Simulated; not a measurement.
# Ru2Sr4H12, a composed functional: a self-consistent calculation at fixed positions

Program: an electronic-structure code (development build), plane waves with its own PAW datasets. The cell is strained, with displaced atoms. It was generated, and needn't be a real material.

## Input

Lengths are in Å, energies in eV and positions fractional. Keys for the starting density, mixing and convergence are left out.

```yaml
crystal:
  lattice:
    - [-3.808192, -0.03737, 3.905131]
    - [3.938805, -0.064562, 4.035743]
    - [-0.027192, 7.818904, -0.101931]
  atoms:
    - { symbol: Ru, position: [0.990295, 0.985596, 0.014422] }
    - { symbol: Ru, position: [0.479261, 0.510206, 0.48942] }
    - { symbol: Sr, position: [0.000374, 0.503146, 0.270935] }
    - { symbol: Sr, position: [0.49725, 0.998378, 0.765091] }
    - { symbol: Sr, position: [0.999786, 0.516718, 0.748515] }
    - { symbol: Sr, position: [0.50541, 0.008525, 0.244259] }
    - { symbol: H, position: [0.270043, 0.726554, 0.517653] }
    - { symbol: H, position: [0.778243, 0.202554, 0.001688] }
    - { symbol: H, position: [0.980596, 0.99609, 0.217443] }
    - { symbol: H, position: [0.516546, 0.489674, 0.734447] }
    - { symbol: H, position: [0.189711, 0.768222, 0.992419] }
    - { symbol: H, position: [0.714139, 0.26264, 0.511867] }
    - { symbol: H, position: [0.995515, 0.001839, 0.770393] }
    - { symbol: H, position: [0.505211, 0.519845, 0.282469] }
    - { symbol: H, position: [0.239076, 0.228306, 0.983647] }
    - { symbol: H, position: [0.712049, 0.748603, 0.484039] }
    - { symbol: H, position: [0.288172, 0.269945, 0.512753] }
    - { symbol: H, position: [0.766629, 0.778826, 0.987858] }
kpoints:
  mp_grid: { grid: [4, 3, 3], shift: [0.5, 0.5, 0.5] }
magnetization:
  spin_polarized: false
scf:
  occupations: { method: fermi_dirac }
  lower_state_search: "off"
hamiltonian:
  pseudopotentials: { kind: paw }
  xc: { exchange: rpbe, correlation: pbe }
basis:
  ecutwfc: 420
```

## Result

- Free energy: -26176.2468 eV per cell, -1454.2359 eV per atom (its zero depends on the PAW datasets)
- Energy extrapolated to zero smearing: -26176.2467 eV per cell
- Valence electrons: 84
- k-points at the start of the run: 18
- Spin: not polarised

Electrons near each atom are the smooth valence density's integral over a sphere (radii in Å: Ru 1.40, Sr 1.40, H 0.66). The spheres may overlap, only waves up to 11 Å⁻¹ are summed, and the values aren't ionic charges.

| Atom | Electrons |
|---|---|
| Ru 1 | 15.59 |
| Ru 2 | 15.45 |
| Sr 3 | 8.01 |
| Sr 4 | 7.99 |
| Sr 5 | 7.98 |
| Sr 6 | 8.00 |
| H 7 | 0.71 |
| H 8 | 0.71 |
| H 9 | 0.74 |
| H 10 | 0.64 |
| H 11 | 0.73 |
| H 12 | 0.64 |
| H 13 | 0.64 |
| H 14 | 0.72 |
| H 15 | 0.63 |
| H 16 | 0.65 |
| H 17 | 0.68 |
| H 18 | 0.69 |

Long-wave Fourier components of the smooth valence density, as its integral over the cell times exp(-iG·r), in electrons:

| h k l | d, Å | Re | Im |
|---|---|---|---|
| 0 0 1 | 7.817 | -0.06 | -1.95 |
| 0 1 0 | 5.636 | 0.37 | 2.87 |
| 1 0 0 | 5.453 | 0.01 | -0.56 |
| 0 1 -1 | 4.622 | 29.6 | 0.67 |
| 0 1 1 | 4.523 | 28.2 | -0.03 |
| 1 0 -1 | 4.500 | 24.8 | 2.71 |
| 1 0 1 | 4.445 | 25.7 | 2.26 |
| 1 1 0 | 3.968 | 2.92 | 4.42 |
| 0 0 2 | 3.908 | 3.09 | 1.73 |
| 1 -1 0 | 3.872 | 2.98 | 1.18 |
| 1 1 -1 | 3.575 | -0.45 | 2.79 |
| 1 1 1 | 3.502 | 0.28 | -0.48 |
| 1 -1 1 | 3.478 | 1.21 | -4.21 |
| 1 -1 -1 | 3.461 | -0.43 | -0.85 |

This state isn't known to be the ground state.
